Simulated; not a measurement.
# ZnIr2Se4, r2SCAN: a self-consistent calculation at fixed positions

Program: an electronic-structure code (development build), plane waves with its own PAW datasets. The cell is a known structure type with other elements put in, at an estimated volume. It was generated, and needn't be a real material.

## Input

Lengths are in Å, energies in eV and positions fractional. Keys for the starting density, mixing and convergence are left out.

```yaml
crystal:
  lattice:
    - [0.0, 5.498873, 0.0]
    - [5.498873, 0.0, 0.0]
    - [2.749436, 2.749436, -5.445913]
  atoms:
    - { symbol: Zn, position: [0.0, 0.0, 0.0] }
    - { symbol: Ir, position: [0.75, 0.25, 0.5] }
    - { symbol: Se, position: [0.38, 0.39, 0.74] }
    - { symbol: Se, position: [0.61, 0.12, 0.26] }
    - { symbol: Se, position: [0.88, 0.87, 0.74] }
    - { symbol: Se, position: [0.13, 0.62, 0.26] }
    - { symbol: Ir, position: [0.5, 0.5, 0.0] }
kpoints:
  mp_grid: { grid: [4, 4, 4], shift: [0.0, 0.0, 0.5] }
magnetization:
  spin_polarized: false
scf:
  occupations: { method: fermi_dirac }
  lower_state_search: "off"
hamiltonian:
  pseudopotentials: { kind: paw }
  xc: r2scan
basis:
  ecutwfc: 500
```

## Result

- Free energy: -49136.0909 eV per cell, -7019.4416 eV per atom (its zero depends on the PAW datasets)
- Energy extrapolated to zero smearing: -49136.0021 eV per cell
- Valence electrons: 110
- k-points at the start of the run: 12
- Spin: not polarised

Electrons near each atom are the smooth valence density's integral over a sphere (radii in Å: Zn 1.40, Ir 1.40, Se 1.40). The spheres may overlap, only waves up to 11 Å⁻¹ are summed, and the values aren't ionic charges.

| Atom | Electrons |
|---|---|
| Zn 1 | 11.40 |
| Ir 2 | 16.10 |
| Se 3 | 15.26 |
| Se 4 | 15.26 |
| Se 5 | 15.26 |
| Se 6 | 15.26 |
| Ir 7 | 16.10 |

Long-wave Fourier components of the smooth valence density, as its integral over the cell times exp(-iG·r), in electrons:

| h k l | d, Å | Re | Im |
|---|---|---|---|
| 0 0 1 | 5.446 | 6.97 | 0.00 |
| 0 1 0 | 4.909 | -4.63 | -12.4 |
| 0 1 1 | 4.909 | -4.63 | 12.4 |
| 1 0 0 | 4.909 | -4.63 | 12.4 |
| 1 0 1 | 4.909 | -4.63 | -12.4 |
| 1 -1 0 | 3.888 | 9.41 | 0.00 |
| 1 1 1 | 3.888 | 9.41 | 0.00 |
| 1 1 2 | 3.164 | 29.5 | -44.6 |
| 1 1 0 | 3.164 | 29.5 | 44.6 |
| 1 -1 1 | 3.164 | 29.5 | 44.6 |
| 1 -1 -1 | 3.164 | 29.5 | -44.6 |
| 0 1 2 | 3.030 | -0.46 | -10.8 |
| 0 1 -1 | 3.030 | -0.46 | 10.8 |
| 1 0 2 | 3.030 | -0.46 | 10.8 |

This state isn't known to be the ground state.
